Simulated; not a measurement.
# Sn2Zr6, r2SCAN: a self-consistent calculation at fixed positions

Program: an electronic-structure code (development build), plane waves with its own PAW datasets. The cell is strained, with displaced atoms. It was generated, and needn't be a real material.

## Input

Lengths are in Å, energies in eV and positions fractional. Keys for the starting density, mixing and convergence are left out.

```yaml
crystal:
  lattice:
    - [5.617931, 0.001468, 0.002753]
    - [0.001468, 5.614428, -0.000605]
    - [0.002753, -0.000605, 5.620389]
  atoms:
    - { symbol: Sn, position: [0.976629, 0.963722, 0.026305] }
    - { symbol: Sn, position: [0.51043, 0.477342, 0.529286] }
    - { symbol: Zr, position: [0.269315, 0.022774, 0.503394] }
    - { symbol: Zr, position: [0.48801, 0.765273, 0.004613] }
    - { symbol: Zr, position: [0.74396, 0.02107, 0.433295] }
    - { symbol: Zr, position: [0.51211, 0.261801, 0.992744] }
    - { symbol: Zr, position: [0.008491, 0.487431, 0.739324] }
    - { symbol: Zr, position: [0.983326, 0.529375, 0.236925] }
kpoints:
  mp_grid: { grid: [3, 3, 3], shift: [0.5, 0.5, 0.5] }
magnetization:
  spin_polarized: false
scf:
  occupations: { method: methfessel_paxton, width: 0.0217 }
  lower_state_search: "off"
hamiltonian:
  pseudopotentials: { kind: paw }
  xc: r2scan
basis:
  ecutwfc: 500
```

## Result

- Free energy: -37248.8389 eV per cell, -4656.1049 eV per atom (its zero depends on the PAW datasets)
- Energy extrapolated to zero smearing: -37248.8386 eV per cell
- Valence electrons: 100
- k-points at the start of the run: 14
- Spin: not polarised

Electrons near each atom are the smooth valence density's integral over a sphere (radii in Å: Sn 1.40, Zr 1.40). The spheres may overlap, only waves up to 11 Å⁻¹ are summed, and the values aren't ionic charges.

| Atom | Electrons |
|---|---|
| Sn 1 | 12.56 |
| Sn 2 | 12.51 |
| Zr 3 | 10.10 |
| Zr 4 | 10.12 |
| Zr 5 | 10.24 |
| Zr 6 | 10.14 |
| Zr 7 | 10.08 |
| Zr 8 | 10.17 |

Long-wave Fourier components of the smooth valence density, as its integral over the cell times exp(-iG·r), in electrons:

| h k l | d, Å | Re | Im |
|---|---|---|---|
| 0 0 1 | 5.620 | 1.02 | -3.36 |
| 1 0 0 | 5.618 | -1.64 | 3.09 |
| 0 1 0 | 5.614 | 0.05 | -0.67 |
| 1 0 1 | 3.975 | 10.1 | -1.98 |
| 0 1 -1 | 3.973 | 1.77 | 12.5 |
| 1 1 0 | 3.972 | 3.45 | 5.10 |
| 0 1 1 | 3.972 | 7.57 | -0.74 |
| 1 0 -1 | 3.971 | 0.69 | 5.03 |
| 1 -1 0 | 3.970 | 2.08 | -4.35 |
| 1 1 1 | 3.245 | 4.68 | 2.86 |
| 1 -1 1 | 3.244 | 0.58 | 1.84 |
| 1 1 -1 | 3.243 | -2.06 | 2.84 |
| 1 -1 -1 | 3.241 | -0.92 | 0.97 |
| 0 0 2 | 2.810 | 23.8 | -2.83 |

This state isn't known to be the ground state.
